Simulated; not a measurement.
# KScSe2, PBE: a self-consistent calculation at fixed positions

Program: an electronic-structure code (development build), plane waves with its own PAW datasets. The cell is a known structure type with other elements put in, then strained and with its atoms displaced. It was generated, and needn't be a real material.

## Input

Lengths are in Å, energies in eV and positions fractional. Keys for the starting density, mixing and convergence are left out.

```yaml
crystal:
  lattice:
    - [2.01377, 3.480653, -0.002239]
    - [-1.989159, 3.466444, -0.038925]
    - [-1.929848, 1.107004, 7.55111]
  atoms:
    - { symbol: K, position: [0.508098, 0.983994, 0.500325] }
    - { symbol: Sc, position: [0.008506, 0.991345, 0.005134] }
    - { symbol: Se, position: [0.270141, 0.462496, 0.79939] }
    - { symbol: Se, position: [0.741966, 0.526631, 0.201732] }
kpoints:
  mp_grid: { grid: [5, 5, 3], shift: [0.0, 0.0, 0.0] }
magnetization:
  spin_polarized: false
scf:
  occupations: { method: fermi_dirac }
  lower_state_search: "off"
hamiltonian:
  pseudopotentials: { kind: paw }
  xc: pbe
basis:
  ecutwfc: 420
```

## Result

- Free energy: -14618.2125 eV per cell, -3654.5531 eV per atom (its zero depends on the PAW datasets)
- Energy extrapolated to zero smearing: -14618.2123 eV per cell
- Valence electrons: 52
- k-points at the start of the run: 38
- Spin: not polarised

Electrons near each atom are the smooth valence density's integral over a sphere (radii in Å: K 1.40, Sc 1.40, Se 1.40). The spheres may overlap, only waves up to 11 Å⁻¹ are summed, and the values aren't ionic charges.

| Atom | Electrons |
|---|---|
| K 1 | 7.87 |
| Sc 2 | 9.40 |
| Se 3 | 15.08 |
| Se 4 | 15.10 |

Long-wave Fourier components of the smooth valence density, as its integral over the cell times exp(-iG·r), in electrons:

| h k l | d, Å | Re | Im |
|---|---|---|---|
| 0 0 1 | 7.575 | 10.9 | -0.32 |
| 0 0 2 | 3.788 | -7.08 | -0.35 |
| 1 0 0 | 3.444 | -0.84 | 0.00 |
| 1 1 0 | 3.439 | -1.41 | -0.27 |
| 0 1 1 | 3.407 | -1.21 | -0.47 |
| 0 1 0 | 3.327 | -10.6 | 0.14 |
| 1 0 -1 | 3.317 | -10.5 | 0.37 |
| 1 1 1 | 3.311 | -10.6 | 0.22 |
| 1 0 1 | 2.980 | 31.3 | -1.63 |
| 1 1 -1 | 2.979 | 31.1 | 0.46 |
| 0 1 2 | 2.925 | 30.7 | 0.95 |
| 0 1 -1 | 2.781 | -8.91 | -0.36 |
| 1 0 -2 | 2.749 | -9.14 | 0.60 |
| 1 1 2 | 2.744 | -8.71 | -0.47 |

This state isn't known to be the ground state.
